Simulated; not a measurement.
# Cl2N2Hf2, PBEsol: a self-consistent calculation at fixed positions

Program: an electronic-structure code (development build), plane waves with its own PAW datasets. The cell is a known structure type with other elements put in, then strained and with its atoms displaced. It was generated, and needn't be a real material.

## Input

Lengths are in Å, energies in eV and positions fractional. Keys for the starting density, mixing and convergence are left out.

```yaml
crystal:
  lattice:
    - [4.110513, 0.075629, 0.085215]
    - [0.065421, 3.417389, -0.126425]
    - [0.178939, -0.306893, 7.921716]
  atoms:
    - { symbol: Cl, position: [0.25772, 0.244064, 0.33198] }
    - { symbol: Cl, position: [0.739029, 0.750287, 0.661487] }
    - { symbol: "N", position: [0.260714, 0.249867, 0.958399] }
    - { symbol: "N", position: [0.747683, 0.759945, 0.045352] }
    - { symbol: Hf, position: [0.245273, 0.736821, 0.10095] }
    - { symbol: Hf, position: [0.765586, 0.246604, 0.899304] }
kpoints:
  mp_grid: { grid: [5, 5, 3], shift: [0.0, 0.0, 0.5] }
magnetization:
  spin_polarized: false
scf:
  occupations: { method: fermi_dirac }
  lower_state_search: "off"
hamiltonian:
  pseudopotentials: { kind: paw }
  xc: pbesol
total_charge: 2
basis:
  ecutwfc: 420
```

## Result

- Free energy: -34101.0700 eV per cell, -5683.5117 eV per atom (its zero depends on the PAW datasets)
- Energy extrapolated to zero smearing: -34100.9423 eV per cell
- Valence electrons: 74
- k-points at the start of the run: 38
- Spin: not polarised

Electrons near each atom are the smooth valence density's integral over a sphere (radii in Å: Cl 1.28, N 1.02, Hf 1.40). The spheres may overlap, only waves up to 11 Å⁻¹ are summed, and the values aren't ionic charges.

| Atom | Electrons |
|---|---|
| Cl 1 | 5.98 |
| Cl 2 | 5.95 |
| N 3 | 5.01 |
| N 4 | 4.97 |
| Hf 5 | 24.44 |
| Hf 6 | 24.34 |

Long-wave Fourier components of the smooth valence density, as its integral over the cell times exp(-iG·r), in electrons:

| h k l | d, Å | Re | Im |
|---|---|---|---|
| 0 0 1 | 7.899 | 41.5 | -0.28 |
| 1 0 0 | 4.105 | 1.67 | -0.10 |
| 0 0 2 | 3.950 | 14.6 | -0.38 |
| 1 0 1 | 3.712 | -26.4 | 0.43 |
| 1 0 -1 | 3.577 | 29.6 | -0.86 |
| 0 1 0 | 3.408 | -0.72 | -0.06 |
| 0 1 -1 | 3.220 | -17.6 | -1.16 |
| 0 1 1 | 3.045 | 15.7 | 0.69 |
| 1 0 2 | 2.913 | -22.8 | 1.27 |
| 1 0 -2 | 2.784 | 23.6 | -0.87 |
| 0 1 -2 | 2.684 | -38.9 | -1.52 |
| 1 1 0 | 2.675 | 20.1 | 0.79 |
| 0 0 3 | 2.633 | -0.45 | 0.22 |
| 1 -1 0 | 2.572 | -19.7 | 2.67 |

This state isn't known to be the ground state.
